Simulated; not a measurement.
# MnO5MoBa2, r2SCAN: a self-consistent calculation at fixed positions

Program: an electronic-structure code (development build), plane waves with its own PAW datasets. The cell is a crystal's, with a point defect. It was generated, and needn't be a real material.

## Input

Lengths are in Å, energies in eV and positions fractional. Keys for the starting density, mixing and convergence are left out.

```yaml
crystal:
  lattice:
    - [0.023428, 4.005037, 4.035551]
    - [4.119449, -0.029883, 4.088862]
    - [4.149594, 4.088493, -0.060028]
  atoms:
    - { symbol: Mn, position: [0.012416, 0.010319, 0.966879] }
    - { symbol: O, position: [0.730803, 0.258462, 0.263384] }
    - { symbol: O, position: [0.263146, 0.733712, 0.746607] }
    - { symbol: O, position: [0.740537, 0.271731, 0.735337] }
    - { symbol: O, position: [0.267181, 0.295546, 0.710765] }
    - { symbol: O, position: [0.747525, 0.717316, 0.268801] }
    - { symbol: Mo, position: [0.480647, 0.50416, 0.539499] }
    - { symbol: Ba, position: [0.270433, 0.265189, 0.255729] }
    - { symbol: Ba, position: [0.745379, 0.780638, 0.749899] }
kpoints:
  mp_grid: { grid: [4, 4, 4], shift: [0.0, 0.0, 0.5] }
magnetization:
  spin_polarized: false
scf:
  occupations: { method: cold, width: 0.1828 }
  lower_state_search: "off"
hamiltonian:
  pseudopotentials: { kind: paw }
  xc: r2scan
basis:
  ecutwfc: 500
```

## Result

- Free energy: -23648.2976 eV per cell, -2627.5886 eV per atom (its zero depends on the PAW datasets)
- Energy extrapolated to zero smearing: -23648.3121 eV per cell
- Valence electrons: 79
- k-points at the start of the run: 32
- Spin: not polarised

Electrons near each atom are the smooth valence density's integral over a sphere (radii in Å: Mn 1.40, O 0.95, Mo 1.40, Ba 1.40). The spheres may overlap, only waves up to 11 Å⁻¹ are summed, and the values aren't ionic charges.

| Atom | Electrons |
|---|---|
| Mn 1 | 14.33 |
| O 2 | 5.65 |
| O 3 | 5.81 |
| O 4 | 5.77 |
| O 5 | 5.85 |
| O 6 | 5.68 |
| Mo 7 | 14.02 |
| Ba 8 | 7.40 |
| Ba 9 | 7.39 |

Long-wave Fourier components of the smooth valence density, as its integral over the cell times exp(-iG·r), in electrons:

| h k l | d, Å | Re | Im |
|---|---|---|---|
| 0 0 1 | 4.792 | -1.07 | 10.3 |
| 0 1 0 | 4.745 | -1.50 | -5.93 |
| 1 1 1 | 4.699 | 1.09 | 7.67 |
| 1 0 0 | 4.663 | -0.85 | 3.37 |
| 0 1 1 | 4.122 | 15.9 | 0.96 |
| 1 1 0 | 4.091 | 16.8 | 2.14 |
| 1 0 1 | 4.060 | 26.5 | 0.30 |
| 0 1 -1 | 2.923 | 19.9 | 0.43 |
| 1 1 2 | 2.912 | 18.3 | -1.54 |
| 1 0 -1 | 2.906 | 10.1 | -0.13 |
| 1 2 1 | 2.902 | 10.8 | -3.88 |
| 1 -1 0 | 2.874 | 19.1 | 0.64 |
| 2 1 1 | 2.843 | 18.8 | -1.38 |
| 0 1 2 | 2.497 | 3.64 | 10.1 |

This state isn't known to be the ground state.
